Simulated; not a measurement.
# Br8Se2Pd4, a composed functional: a self-consistent calculation at fixed positions

Program: an electronic-structure code (development build), plane waves with its own PAW datasets. The cell is a known structure type with other elements put in, then strained and with its atoms displaced. It was generated, and needn't be a real material.

## Input

Lengths are in Å, energies in eV and positions fractional. Keys for the starting density, mixing and convergence are left out.

```yaml
crystal:
  lattice:
    - [-3.764699, 6.500255, -0.082141]
    - [3.620491, -0.186794, 8.340422]
    - [3.728248, 6.479019, -0.199461]
  atoms:
    - { symbol: Br, position: [0.803654, 0.110137, 0.250129] }
    - { symbol: Br, position: [0.296168, 0.104031, 0.140926] }
    - { symbol: Br, position: [0.141546, 0.394334, 0.299762] }
    - { symbol: Br, position: [0.256578, 0.395053, 0.80062] }
    - { symbol: Br, position: [0.192447, 0.89213, 0.745845] }
    - { symbol: Br, position: [0.698502, 0.890347, 0.863989] }
    - { symbol: Br, position: [0.85933, 0.609483, 0.698967] }
    - { symbol: Br, position: [0.746406, 0.602853, 0.192091] }
    - { symbol: Se, position: [0.121402, 0.24976, 0.125235] }
    - { symbol: Se, position: [0.875844, 0.749717, 0.877166] }
    - { symbol: Pd, position: [0.453019, 0.2503, 0.446192] }
    - { symbol: Pd, position: [0.802158, 0.244349, 0.800881] }
    - { symbol: Pd, position: [0.554929, 0.756262, 0.549676] }
    - { symbol: Pd, position: [0.192761, 0.749451, 0.204666] }
kpoints:
  mp_grid: { grid: [3, 2, 3], shift: [0.0, 0.5, 0.5] }
magnetization:
  spin_polarized: false
scf:
  occupations: { method: fermi_dirac }
  lower_state_search: "off"
hamiltonian:
  pseudopotentials: { kind: paw }
  xc:
    exchange: { pbe: { weight: 1.0, kappa: 0.872, mu: 0.2184 } }
    correlation: { pbe: { weight: 1.0, beta: 0.0404 } }
basis:
  ecutwfc: 420
```

## Result

- Free energy: -61213.5920 eV per cell, -4372.3994 eV per atom (its zero depends on the PAW datasets)
- Energy extrapolated to zero smearing: -61213.5600 eV per cell
- Valence electrons: 160
- k-points at the start of the run: 9
- Spin: not polarised

Electrons near each atom are the smooth valence density's integral over a sphere (radii in Å: Br 1.40, Se 1.40, Pd 1.40). The spheres may overlap, only waves up to 11 Å⁻¹ are summed, and the values aren't ionic charges.

| Atom | Electrons |
|---|---|
| Br 1 | 6.40 |
| Br 2 | 6.34 |
| Br 3 | 6.44 |
| Br 4 | 6.29 |
| Br 5 | 6.41 |
| Br 6 | 6.38 |
| Br 7 | 6.47 |
| Br 8 | 6.34 |
| Se 9 | 16.40 |
| Se 10 | 16.54 |
| Pd 11 | 16.98 |
| Pd 12 | 16.98 |
| Pd 13 | 16.98 |
| Pd 14 | 16.98 |

Long-wave Fourier components of the smooth valence density, as its integral over the cell times exp(-iG·r), in electrons:

| h k l | d, Å | Re | Im |
|---|---|---|---|
| 0 1 0 | 8.390 | 0.96 | 0.14 |
| 1 0 1 | 6.485 | 0.75 | 0.10 |
| 0 0 1 | 6.135 | 6.52 | -0.75 |
| 1 0 0 | 6.076 | 7.64 | 1.07 |
| 1 -1 0 | 6.054 | 6.40 | 0.01 |
| 0 1 1 | 5.940 | -7.05 | 0.35 |
| 1 -1 1 | 5.241 | -0.80 | 0.71 |
| 1 1 1 | 5.028 | 0.58 | -0.71 |
| 0 1 -1 | 4.335 | 13.5 | -0.97 |
| 1 1 0 | 4.252 | -13.6 | 1.15 |
| 1 -2 0 | 4.230 | -15.1 | 0.32 |
| 0 2 0 | 4.195 | -74.7 | 0.02 |
| 0 2 1 | 4.134 | -12.2 | -1.34 |
| 1 -1 -1 | 3.745 | 2.09 | -0.26 |

This state isn't known to be the ground state.
